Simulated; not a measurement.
# Mg2Cu4O8, r2SCAN: a self-consistent calculation at fixed positions

Program: an electronic-structure code (development build), plane waves with its own PAW datasets. The cell is a known structure type with other elements put in, at an estimated volume. It was generated, and needn't be a real material.

## Input

Lengths are in Å, energies in eV and positions fractional. Keys for the starting density, mixing and convergence are left out.

```yaml
crystal:
  lattice:
    - [0.0, 4.15826571, 4.15826571]
    - [4.15826571, 0.0, 4.15826571]
    - [4.15826571, 4.15826571, 0.0]
  atoms:
    - { symbol: Mg, position: [0.125, 0.125, 0.125] }
    - { symbol: Mg, position: [0.875, 0.875, 0.875] }
    - { symbol: Cu, position: [0.5, 0.5, 0.5] }
    - { symbol: Cu, position: [0.0, 0.5, 0.5] }
    - { symbol: Cu, position: [0.5, 0.5, 0.0] }
    - { symbol: Cu, position: [0.5, 0.0, 0.5] }
    - { symbol: O, position: [0.262, 0.262, 0.262] }
    - { symbol: O, position: [0.286, 0.738, 0.738] }
    - { symbol: O, position: [0.262, 0.262, 0.714] }
    - { symbol: O, position: [0.738, 0.286, 0.738] }
    - { symbol: O, position: [0.714, 0.262, 0.262] }
    - { symbol: O, position: [0.738, 0.738, 0.738] }
    - { symbol: O, position: [0.262, 0.714, 0.262] }
    - { symbol: O, position: [0.738, 0.738, 0.286] }
kpoints:
  mp_grid: { grid: [4, 4, 4], shift: [0.0, 0.0, 0.0] }
magnetization:
  spin_polarized: false
scf:
  occupations: { method: fermi_dirac }
  lower_state_search: "off"
hamiltonian:
  pseudopotentials: { kind: paw }
  xc: r2scan
basis:
  ecutwfc: 500
```

## Result

- Free energy: -34921.4640 eV per cell, -2494.3903 eV per atom (its zero depends on the PAW datasets)
- Energy extrapolated to zero smearing: -34921.2133 eV per cell
- Valence electrons: 144
- k-points at the start of the run: 8
- Spin: not polarised

Electrons near each atom are the smooth valence density's integral over a sphere (radii in Å: Mg 1.40, Cu 1.40, O 0.95). The spheres may overlap, only waves up to 11 Å⁻¹ are summed, and the values aren't ionic charges.

| Atom | Electrons |
|---|---|
| Mg 1 | 9.68 |
| Mg 2 | 9.68 |
| Cu 3 | 19.31 |
| Cu 4 | 19.31 |
| Cu 5 | 19.31 |
| Cu 6 | 19.31 |
| O 7 | 5.68 |
| O 8 | 5.68 |
| O 9 | 5.68 |
| O 10 | 5.68 |
| O 11 | 5.68 |
| O 12 | 5.68 |
| O 13 | 5.68 |
| O 14 | 5.68 |

Long-wave Fourier components of the smooth valence density, as its integral over the cell times exp(-iG·r), in electrons:

| h k l | d, Å | Re | Im |
|---|---|---|---|
| 0 1 0 | 4.802 | -26.5 | 0.00 |
| 1 0 0 | 4.802 | -26.5 | 0.00 |
| 1 1 1 | 4.802 | 26.5 | 0.00 |
| 0 0 1 | 4.802 | -26.5 | 0.00 |
| 0 1 -1 | 2.940 | 14.9 | 0.00 |
| 1 0 -1 | 2.940 | 14.9 | 0.00 |
| 1 2 1 | 2.940 | -14.9 | 0.00 |
| 1 -1 0 | 2.940 | 14.9 | 0.00 |
| 2 1 1 | 2.940 | -14.9 | 0.00 |
| 1 1 2 | 2.940 | -14.9 | 0.00 |
| 0 2 1 | 2.507 | -34.5 | 0.00 |
| 2 0 1 | 2.507 | -34.5 | 0.00 |
| 0 1 2 | 2.507 | -34.5 | 0.00 |
| 1 0 2 | 2.507 | -34.5 | 0.00 |

This state isn't known to be the ground state.
